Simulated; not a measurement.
# Ge4LiK6, r2SCAN: a self-consistent calculation at fixed positions

Program: an electronic-structure code (development build), plane waves with its own PAW datasets. The cell is a known structure type with other elements put in, at an estimated volume. It was generated, and needn't be a real material.

## Input

Lengths are in Å, energies in eV and positions fractional. Keys for the starting density, mixing and convergence are left out.

```yaml
crystal:
  lattice:
    - [6.362684, 0.0, 0.0]
    - [-3.181342, 5.510248, 0.0]
    - [0.0, -3.673495, 8.264969]
  atoms:
    - { symbol: Ge, position: [0.333, 0.666, 0.999] }
    - { symbol: Ge, position: [0.667, 0.334, 0.001] }
    - { symbol: Li, position: [0.0, 0.0, 0.0] }
    - { symbol: K, position: [0.603, 0.706, 0.309] }
    - { symbol: K, position: [0.603, 0.206, 0.309] }
    - { symbol: K, position: [0.103, 0.706, 0.309] }
    - { symbol: K, position: [0.397, 0.294, 0.691] }
    - { symbol: K, position: [0.897, 0.294, 0.691] }
    - { symbol: K, position: [0.397, 0.794, 0.691] }
    - { symbol: Ge, position: [0.126, 0.252, 0.378] }
    - { symbol: Ge, position: [0.874, 0.748, 0.622] }
kpoints:
  mp_grid: { grid: [4, 4, 2], shift: [0.0, 0.5, 0.0] }
magnetization:
  spin_polarized: false
scf:
  occupations: { method: cold, width: 0.0297 }
  lower_state_search: "off"
hamiltonian:
  pseudopotentials: { kind: paw }
  xc: r2scan
basis:
  ecutwfc: 500
```

## Result

- Free energy: -26665.6137 eV per cell, -2424.1467 eV per atom (its zero depends on the PAW datasets)
- Energy extrapolated to zero smearing: -26665.6129 eV per cell
- Valence electrons: 113
- k-points at the start of the run: 12
- Spin: not polarised

Electrons near each atom are the smooth valence density's integral over a sphere (radii in Å: Ge 1.40, Li 1.40, K 1.40). The spheres may overlap, only waves up to 11 Å⁻¹ are summed, and the values aren't ionic charges.

| Atom | Electrons |
|---|---|
| Ge 1 | 12.70 |
| Ge 2 | 12.70 |
| Li 3 | 2.32 |
| K 4 | 8.01 |
| K 5 | 8.01 |
| K 6 | 8.01 |
| K 7 | 8.01 |
| K 8 | 8.01 |
| K 9 | 8.01 |
| Ge 10 | 12.81 |
| Ge 11 | 12.81 |

Long-wave Fourier components of the smooth valence density, as its integral over the cell times exp(-iG·r), in electrons:

| h k l | d, Å | Re | Im |
|---|---|---|---|
| 0 0 1 | 8.265 | -7.47 | 0.00 |
| 0 1 -1 | 5.379 | -3.83 | 0.00 |
| 1 0 0 | 5.379 | -3.83 | 0.00 |
| 1 -1 0 | 5.379 | -3.83 | 0.00 |
| 1 0 -1 | 5.035 | -14.2 | 0.00 |
| 1 -1 1 | 5.035 | -14.2 | 0.00 |
| 0 1 0 | 5.035 | -14.2 | 0.00 |
| 0 0 2 | 4.133 | -2.49 | 0.00 |
| 0 1 -2 | 4.118 | -21.2 | 0.00 |
| 1 0 1 | 4.118 | -21.2 | 0.00 |
| 1 -1 -1 | 4.118 | -21.2 | 0.00 |
| 0 1 1 | 3.686 | -11.8 | 0.00 |
| 1 0 -2 | 3.686 | -11.8 | 0.00 |
| 1 -1 2 | 3.686 | -11.8 | 0.00 |

This state isn't known to be the ground state.
